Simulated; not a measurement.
# Ni2La3N2B2, LDA +U: a self-consistent calculation at fixed positions

Program: an electronic-structure code (development build), plane waves with its own PAW datasets. The cell is a crystal's, with a point defect. It was generated, and needn't be a real material.

## Input

Lengths are in Å, energies in eV and positions fractional. Keys for the starting density, mixing and convergence are left out.

```yaml
crystal:
  lattice:
    - [-0.005531, 3.761341, 0.009551]
    - [3.76651, -0.005531, 0.00394]
    - [1.869573, 1.851441, -10.413437]
  atoms:
    - { symbol: Ni, position: [0.300429, 0.727334, 0.516614] }
    - { symbol: Ni, position: [0.747745, 0.191939, 0.525503] }
    - { symbol: La, position: [0.636258, 0.591454, 0.732975] }
    - { symbol: La, position: [0.351853, 0.401328, 0.248891] }
    - { symbol: "N", position: [0.133113, 0.139148, 0.701596] }
    - { symbol: "N", position: [0.852648, 0.852745, 0.294615] }
    - { symbol: La, position: [0.037393, 0.978592, 0.987133] }
    - { symbol: B, position: [0.242623, 0.234393, 0.579596] }
    - { symbol: B, position: [0.774387, 0.773057, 0.438349] }
kpoints:
  mp_grid: { grid: [5, 5, 2], shift: [0.5, 0.5, 0.5] }
magnetization:
  spin_polarized: false
scf:
  occupations: { method: fermi_dirac }
hamiltonian:
  pseudopotentials: { kind: paw }
  xc: lda
  hubbard:
    projectors: all-electron-ortho-atomic
    sites: [{ species: Ni, l: d, u: 7.28, j: 0.94 }]
basis:
  ecutwfc: 420
```

## Result

- Free energy: -30821.3995 eV per cell, -3424.5999 eV per atom (its zero depends on the PAW datasets)
- Energy extrapolated to zero smearing: -30821.3188 eV per cell
- Valence electrons: 85
- k-points at the start of the run: 25
- Spin: not polarised

Electrons near each atom are the smooth valence density's integral over a sphere (radii in Å: Ni 1.38, La 1.40, N 1.02, B 1.15). The spheres may overlap, only waves up to 11 Å⁻¹ are summed, and the values aren't ionic charges.

| Atom | Electrons |
|---|---|
| Ni 1 | 18.52 |
| Ni 2 | 18.44 |
| La 3 | 8.34 |
| La 4 | 8.19 |
| N 5 | 5.13 |
| N 6 | 4.86 |
| La 7 | 8.26 |
| B 8 | 4.29 |
| B 9 | 3.47 |

Eigenvalues of the Hubbard occupation matrices (for one spin):

- Ni 1 3d: 0.85 0.87 0.91 0.93 0.94
- Ni 2 3d: 0.86 0.87 0.90 0.94 0.95

Long-wave Fourier components of the smooth valence density, as its integral over the cell times exp(-iG·r), in electrons:

| h k l | d, Å | Re | Im |
|---|---|---|---|
| 0 0 1 | 10.420 | -33.7 | 5.64 |
| 0 0 2 | 5.210 | 19.5 | -9.54 |
| 0 1 0 | 3.708 | 4.85 | 1.45 |
| 0 1 1 | 3.705 | 2.78 | 0.47 |
| 1 0 0 | 3.705 | -1.15 | -0.53 |
| 1 0 1 | 3.698 | 6.77 | -2.63 |
| 0 0 3 | 3.473 | -15.5 | 13.1 |
| 1 0 -1 | 3.315 | 9.21 | -1.89 |
| 0 1 -1 | 3.314 | -1.90 | -1.55 |
| 0 1 2 | 3.308 | 5.07 | 2.40 |
| 1 0 2 | 3.301 | -1.02 | 1.83 |
| 1 0 -2 | 2.800 | 2.39 | -2.25 |
| 0 1 -2 | 2.797 | 14.0 | 1.72 |
| 0 1 3 | 2.792 | 7.40 | 1.53 |

This state isn't known to be the ground state.
